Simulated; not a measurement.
# Ba2I2F2, r2SCAN: a self-consistent calculation at fixed positions

Program: an electronic-structure code (development build), plane waves with its own PAW datasets. The cell is strained, with displaced atoms. It was generated, and needn't be a real material.

## Input

Lengths are in Å, energies in eV and positions fractional. Keys for the starting density, mixing and convergence are left out.

```yaml
crystal:
  lattice:
    - [4.889679, 0.139048, -0.024782]
    - [0.139048, 4.709091, -6.3e-05]
    - [-0.042396, -0.000107, 8.09163]
  atoms:
    - { symbol: Ba, position: [0.229826, 0.259791, 0.199376] }
    - { symbol: Ba, position: [0.780552, 0.780935, 0.797352] }
    - { symbol: I, position: [0.217217, 0.300918, 0.644006] }
    - { symbol: I, position: [0.767058, 0.791204, 0.350789] }
    - { symbol: F, position: [0.732021, 0.279501, 0.992901] }
    - { symbol: F, position: [0.305337, 0.797858, 0.010458] }
kpoints:
  mp_grid: { grid: [4, 4, 3], shift: [0.5, 0.0, 0.0] }
magnetization:
  spin_polarized: false
scf:
  occupations: { method: fermi_dirac }
  lower_state_search: "off"
hamiltonian:
  pseudopotentials: { kind: paw }
  xc: r2scan
basis:
  ecutwfc: 500
```

## Result

- Free energy: -28617.0634 eV per cell, -4769.5106 eV per atom (its zero depends on the PAW datasets)
- Energy extrapolated to zero smearing: -28617.0634 eV per cell
- Valence electrons: 68
- k-points at the start of the run: 24
- Spin: not polarised

Electrons near each atom are the smooth valence density's integral over a sphere (radii in Å: Ba 1.40, I 1.40, F 0.96). The spheres may overlap, only waves up to 11 Å⁻¹ are summed, and the values aren't ionic charges.

| Atom | Electrons |
|---|---|
| Ba 1 | 7.29 |
| Ba 2 | 7.28 |
| I 3 | 15.18 |
| I 4 | 15.17 |
| F 5 | 6.69 |
| F 6 | 6.69 |

Long-wave Fourier components of the smooth valence density, as the integral over the cell of the density times exp(-iG·r), in electrons:

| h k l | d, Å | Re | Im |
|---|---|---|---|
| 0 0 1 | 8.091 | -0.26 | -0.41 |
| 1 0 0 | 4.883 | 3.28 | 0.51 |
| 0 1 0 | 4.703 | 0.74 | -0.06 |
| 1 0 -1 | 4.200 | -14.2 | -0.98 |
| 1 0 1 | 4.162 | 4.49 | 1.84 |
| 0 1 1 | 4.067 | 11.5 | -4.78 |
| 0 1 -1 | 4.066 | -8.61 | 4.50 |
| 0 0 2 | 4.046 | -2.71 | -0.66 |
| 1 1 0 | 3.490 | -19.6 | 2.69 |
| 1 -1 0 | 3.294 | 16.8 | 6.47 |
| 1 1 -1 | 3.213 | 20.4 | -6.49 |
| 1 1 1 | 3.196 | 20.9 | -6.70 |
| 1 0 -2 | 3.131 | 20.9 | 0.30 |
| 1 0 2 | 3.100 | -29.5 | -1.12 |

This state isn't known to be the ground state.
